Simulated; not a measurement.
# ORh6As4, PBE: a self-consistent calculation at fixed positions

Program: an electronic-structure code (development build), plane waves with its own PAW datasets. The cell is a known structure type with other elements put in, then strained and with its atoms displaced. It was generated, and needn't be a real material.

## Input

Lengths are in Å, energies in eV and positions fractional. Keys for the starting density, mixing and convergence are left out.

```yaml
crystal:
  lattice:
    - [3.416897, 5.873794, 0.059414]
    - [-3.997156, 6.208807, 0.123149]
    - [-0.031662, 0.052361, 3.601332]
  atoms:
    - { symbol: O, position: [0.005058, 0.012226, 0.997731] }
    - { symbol: Rh, position: [0.53982, 0.919967, 0.020942] }
    - { symbol: Rh, position: [0.930977, 0.528836, 0.999655] }
    - { symbol: Rh, position: [0.518037, 0.533877, 0.979241] }
    - { symbol: Rh, position: [0.196633, 0.604955, 0.484236] }
    - { symbol: Rh, position: [0.611612, 0.188099, 0.498581] }
    - { symbol: Rh, position: [0.192711, 0.194893, 0.516235] }
    - { symbol: As, position: [0.33666, 0.333446, 0.000404] }
    - { symbol: As, position: [0.818365, 0.379105, 0.484555] }
    - { symbol: As, position: [0.362583, 0.815075, 0.499818] }
    - { symbol: As, position: [0.813708, 0.802266, 0.508975] }
kpoints:
  mp_grid: { grid: [3, 3, 5], shift: [0.5, 0.5, 0.5] }
magnetization:
  spin_polarized: false
scf:
  occupations: { method: cold, width: 0.1096 }
  lower_state_search: "off"
hamiltonian:
  pseudopotentials: { kind: paw }
  xc: pbe
basis:
  ecutwfc: 420
```

## Result

- Free energy: -58408.9656 eV per cell, -5309.9060 eV per atom (its zero depends on the PAW datasets)
- Energy extrapolated to zero smearing: -58408.9684 eV per cell
- Valence electrons: 168
- k-points at the start of the run: 23
- Spin: not polarised

Electrons near each atom are the smooth valence density's integral over a sphere (radii in Å: O 0.95, Rh 1.40, As 1.40). The spheres may overlap, only waves up to 11 Å⁻¹ are summed, and the values aren't ionic charges.

| Atom | Electrons |
|---|---|
| O 1 | 5.29 |
| Rh 2 | 16.52 |
| Rh 3 | 16.65 |
| Rh 4 | 16.59 |
| Rh 5 | 16.63 |
| Rh 6 | 16.41 |
| Rh 7 | 16.49 |
| As 8 | 14.86 |
| As 9 | 14.63 |
| As 10 | 14.43 |
| As 11 | 14.45 |

Long-wave Fourier components of the smooth valence density, as its integral over the cell times exp(-iG·r), in electrons:

| h k l | d, Å | Re | Im |
|---|---|---|---|
| 0 1 0 | 6.575 | -18.8 | -2.03 |
| 1 0 0 | 6.053 | -16.2 | -4.13 |
| 1 1 0 | 6.020 | -17.3 | 1.84 |
| 1 -1 0 | 3.694 | -9.54 | 2.06 |
| 1 2 0 | 3.672 | -8.36 | -1.96 |
| 0 0 1 | 3.600 | -17.2 | -0.49 |
| 2 1 0 | 3.397 | -10.3 | -6.96 |
| 0 2 0 | 3.288 | -2.54 | 7.54 |
| 0 1 1 | 3.197 | -11.2 | 1.74 |
| 1 1 1 | 3.129 | -9.39 | -1.47 |
| 0 1 -1 | 3.119 | -12.5 | 2.72 |
| 1 0 1 | 3.096 | -12.1 | 2.34 |
| 1 0 -1 | 3.091 | -13.4 | 2.31 |
| 1 1 -1 | 3.052 | -10.4 | -3.05 |

This state isn't known to be the ground state.
